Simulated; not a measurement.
# Sb2Be2Na2, LDA with spin-orbit coupling: a self-consistent calculation at fixed positions

Program: an electronic-structure code (development build), plane waves with its own PAW datasets. The cell is strained, with displaced atoms. It was generated, and needn't be a real material.

## Input

Lengths are in Å, energies in eV and positions fractional. Keys for the starting density, mixing and convergence are left out.

```yaml
crystal:
  lattice:
    - [4.223825, 0.026792, 0.028258]
    - [-2.08871, 3.719758, -0.01978]
    - [0.063553, -0.014677, 9.526251]
  atoms:
    - { symbol: Sb, position: [0.361385, 0.77132, 0.255157] }
    - { symbol: Sb, position: [0.666645, 0.289844, 0.749985] }
    - { symbol: Be, position: [0.333336, 0.727699, 0.783451] }
    - { symbol: Be, position: [0.720626, 0.442321, 0.252748] }
    - { symbol: Na, position: [0.016939, 0.052476, 0.997116] }
    - { symbol: Na, position: [0.046715, 0.965214, 0.500548] }
kpoints:
  mp_grid: { grid: [5, 5, 2], shift: [0.0, 0.0, 0.5] }
magnetization:
  noncollinear: true
  spin_orbit: true
scf:
  occupations: { method: fermi_dirac, width: 0.0363 }
hamiltonian:
  pseudopotentials: { kind: paw_fr }
  xc: lda
basis:
  ecutwfc: 420
```

## Result

- Free energy: -15785.9904 eV per cell, -2630.9984 eV per atom (its zero depends on the PAW datasets)
- Energy extrapolated to zero smearing: -15785.9870 eV per cell
- Valence electrons: 52
- k-points at the start of the run: 25
- Spin: spinor wavefunctions, with every site's spin moment under 0.01 μB

Electrons near each atom are the smooth valence density's integral over a sphere (radii in Å: Sb 1.40, Be 1.31, Na 1.40). The spheres may overlap, only waves up to 11 Å⁻¹ are summed, and the values aren't ionic charges.

| Atom | Electrons |
|---|---|
| Sb 1 | 13.28 |
| Sb 2 | 13.31 |
| Be 3 | 1.79 |
| Be 4 | 1.69 |
| Na 5 | 8.22 |
| Na 6 | 8.23 |

Long-wave Fourier components of the smooth valence density, as the integral over the cell of the density times exp(-iG·r), in electrons:

| h k l | d, Å | Re | Im |
|---|---|---|---|
| 0 0 1 | 9.526 | -0.12 | 0.14 |
| 0 0 2 | 4.763 | -10.8 | 1.54 |
| 0 1 0 | 3.733 | 11.7 | 0.00 |
| 1 0 0 | 3.696 | 1.42 | -1.69 |
| 1 -1 0 | 3.656 | -3.78 | -3.91 |
| 0 1 -1 | 3.479 | -19.0 | -0.93 |
| 0 1 1 | 3.472 | 18.4 | -7.03 |
| 1 0 1 | 3.458 | -14.5 | 2.73 |
| 1 0 -1 | 3.434 | 15.3 | 0.07 |
| 1 -1 1 | 3.429 | 12.0 | 5.91 |
| 1 -1 -1 | 3.398 | -10.1 | 3.88 |
| 0 0 3 | 3.175 | 0.57 | 0.51 |
| 0 1 -2 | 2.943 | 14.8 | -1.40 |
| 1 0 2 | 2.934 | 23.7 | -3.85 |

This state isn't known to be the ground state.
